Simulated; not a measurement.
# In3Pr3Rh3, a composed functional: a self-consistent calculation at fixed positions

Program: an electronic-structure code (development build), plane waves with its own PAW datasets. The cell is a known structure type with other elements put in, then strained and with its atoms displaced. It was generated, and needn't be a real material.

## Input

Lengths are in Å, energies in eV and positions fractional. Keys for the starting density, mixing and convergence are left out.

```yaml
crystal:
  lattice:
    - [3.834716, 6.869254, 0.033404]
    - [-3.922872, 6.920151, 0.040421]
    - [-0.004027, 0.024462, 4.331381]
  atoms:
    - { symbol: In, position: [0.222088, 0.777457, 0.017774] }
    - { symbol: In, position: [0.765722, 0.991643, 0.033489] }
    - { symbol: In, position: [0.005964, 0.222428, 0.019454] }
    - { symbol: Pr, position: [0.544414, 0.447879, 0.491391] }
    - { symbol: Pr, position: [0.4172, 0.001295, 0.529425] }
    - { symbol: Pr, position: [0.007979, 0.588343, 0.50782] }
    - { symbol: Rh, position: [0.97501, 0.012142, 0.4767] }
    - { symbol: Rh, position: [0.363565, 0.317226, 0.009782] }
    - { symbol: Rh, position: [0.639326, 0.663387, 0.994975] }
kpoints:
  mp_grid: { grid: [3, 3, 4], shift: [0.0, 0.5, 0.5] }
magnetization:
  spin_polarized: false
scf:
  occupations: { method: cold, width: 0.098 }
  lower_state_search: "off"
hamiltonian:
  pseudopotentials: { kind: paw }
  xc:
    exchange: { pbe: { weight: 1.0, kappa: 0.828, mu: 0.1803 } }
    correlation: pbe
basis:
  ecutwfc: 420
```

## Result

- Free energy: -56500.7693 eV per cell, -6277.8633 eV per atom (its zero depends on the PAW datasets)
- Energy extrapolated to zero smearing: -56500.7362 eV per cell
- Valence electrons: 129
- k-points at the start of the run: 18
- Spin: not polarised

Electrons near each atom are the smooth valence density's integral over a sphere (radii in Å: In 1.40, Pr 1.40, Rh 1.40). The spheres may overlap, only waves up to 11 Å⁻¹ are summed, and the values aren't ionic charges.

| Atom | Electrons |
|---|---|
| In 1 | 11.52 |
| In 2 | 11.52 |
| In 3 | 11.45 |
| Pr 4 | 10.36 |
| Pr 5 | 10.33 |
| Pr 6 | 10.30 |
| Rh 7 | 16.20 |
| Rh 8 | 16.06 |
| Rh 9 | 16.03 |

Long-wave Fourier components of the smooth valence density, as its integral over the cell times exp(-iG·r), in electrons:

| h k l | d, Å | Re | Im |
|---|---|---|---|
| 1 1 0 | 6.894 | 10.0 | 2.16 |
| 0 1 0 | 6.798 | 7.96 | 0.67 |
| 1 0 0 | 6.723 | 0.92 | -0.62 |
| 0 0 1 | 4.331 | 17.9 | -5.23 |
| 1 2 0 | 3.977 | 20.4 | 5.02 |
| 2 1 0 | 3.932 | 20.8 | 0.08 |
| 1 -1 0 | 3.878 | 25.2 | 4.40 |
| 1 1 1 | 3.686 | -3.92 | -7.20 |
| 0 1 1 | 3.664 | -7.88 | -3.22 |
| 1 1 -1 | 3.649 | -8.85 | 2.18 |
| 1 0 1 | 3.647 | -10.3 | -3.68 |
| 0 1 -1 | 3.641 | -4.96 | 1.86 |
| 1 0 -1 | 3.635 | -12.3 | 3.12 |
| 2 2 0 | 3.447 | -1.07 | -1.18 |

This state isn't known to be the ground state.
